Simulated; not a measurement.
# Pt4Gd2Ge2, PBE: a self-consistent calculation at fixed positions

Program: an electronic-structure code (development build), plane waves with its own PAW datasets. The cell is a known structure type with other elements put in, then strained and with its atoms displaced. It was generated, and needn't be a real material.

## Input

Lengths are in Å, energies in eV and positions fractional. Keys for the starting density, mixing and convergence are left out.

```yaml
crystal:
  lattice:
    - [2.244368, 3.720807, -0.036753]
    - [-2.273815, 3.737808, 0.053937]
    - [-0.18144, 0.01985, 8.820114]
  atoms:
    - { symbol: Pt, position: [0.295352, 0.398782, 0.587494] }
    - { symbol: Pt, position: [0.676679, 0.63182, 0.074879] }
    - { symbol: Pt, position: [0.426445, 0.29272, 0.901817] }
    - { symbol: Pt, position: [0.68644, 0.676507, 0.427085] }
    - { symbol: Gd, position: [0.358994, 0.316976, 0.232961] }
    - { symbol: Gd, position: [0.70483, 0.616613, 0.763728] }
    - { symbol: Ge, position: [0.982837, 0.017696, 0.010496] }
    - { symbol: Ge, position: [0.021153, 0.974997, 0.520592] }
kpoints:
  mp_grid: { grid: [5, 5, 2], shift: [0.0, 0.0, 0.0] }
magnetization:
  spin_polarized: false
scf:
  occupations: { method: fermi_dirac }
  lower_state_search: "off"
hamiltonian:
  pseudopotentials: { kind: paw }
  xc: pbe
basis:
  ecutwfc: 420
```

## Result

- Free energy: -77337.4430 eV per cell, -9667.1804 eV per atom (its zero depends on the PAW datasets)
- Energy extrapolated to zero smearing: -77336.6072 eV per cell
- Valence electrons: 136
- k-points at the start of the run: 26
- Spin: not polarised

Electrons near each atom are the smooth valence density's integral over a sphere (radii in Å: Pt 1.40, Gd 1.40, Ge 1.40). The spheres may overlap, only waves up to 11 Å⁻¹ are summed, and the values aren't ionic charges.

| Atom | Electrons |
|---|---|
| Pt 1 | 17.21 |
| Pt 2 | 17.23 |
| Pt 3 | 17.29 |
| Pt 4 | 17.05 |
| Gd 5 | 15.96 |
| Gd 6 | 16.16 |
| Ge 7 | 13.27 |
| Ge 8 | 13.21 |

Long-wave Fourier components of the smooth valence density, as its integral over the cell times exp(-iG·r), in electrons:

| h k l | d, Å | Re | Im |
|---|---|---|---|
| 0 0 1 | 8.815 | 2.58 | 4.35 |
| 0 0 2 | 4.407 | 23.7 | -4.46 |
| 0 1 0 | 3.876 | -21.9 | -1.58 |
| 1 0 0 | 3.850 | -16.3 | 7.54 |
| 1 1 0 | 3.729 | -9.32 | 3.06 |
| 0 1 1 | 3.597 | 2.97 | -13.0 |
| 1 0 -1 | 3.571 | -6.93 | 6.65 |
| 0 1 -1 | 3.500 | 1.37 | -4.34 |
| 1 0 1 | 3.487 | -8.46 | 8.94 |
| 1 1 1 | 3.440 | 2.75 | 0.89 |
| 1 1 -1 | 3.429 | 5.21 | -4.71 |
| 0 1 2 | 2.966 | 18.2 | 10.1 |
| 1 0 -2 | 2.947 | 26.3 | 11.9 |
| 0 0 3 | 2.938 | -7.91 | 1.40 |

This state isn't known to be the ground state.
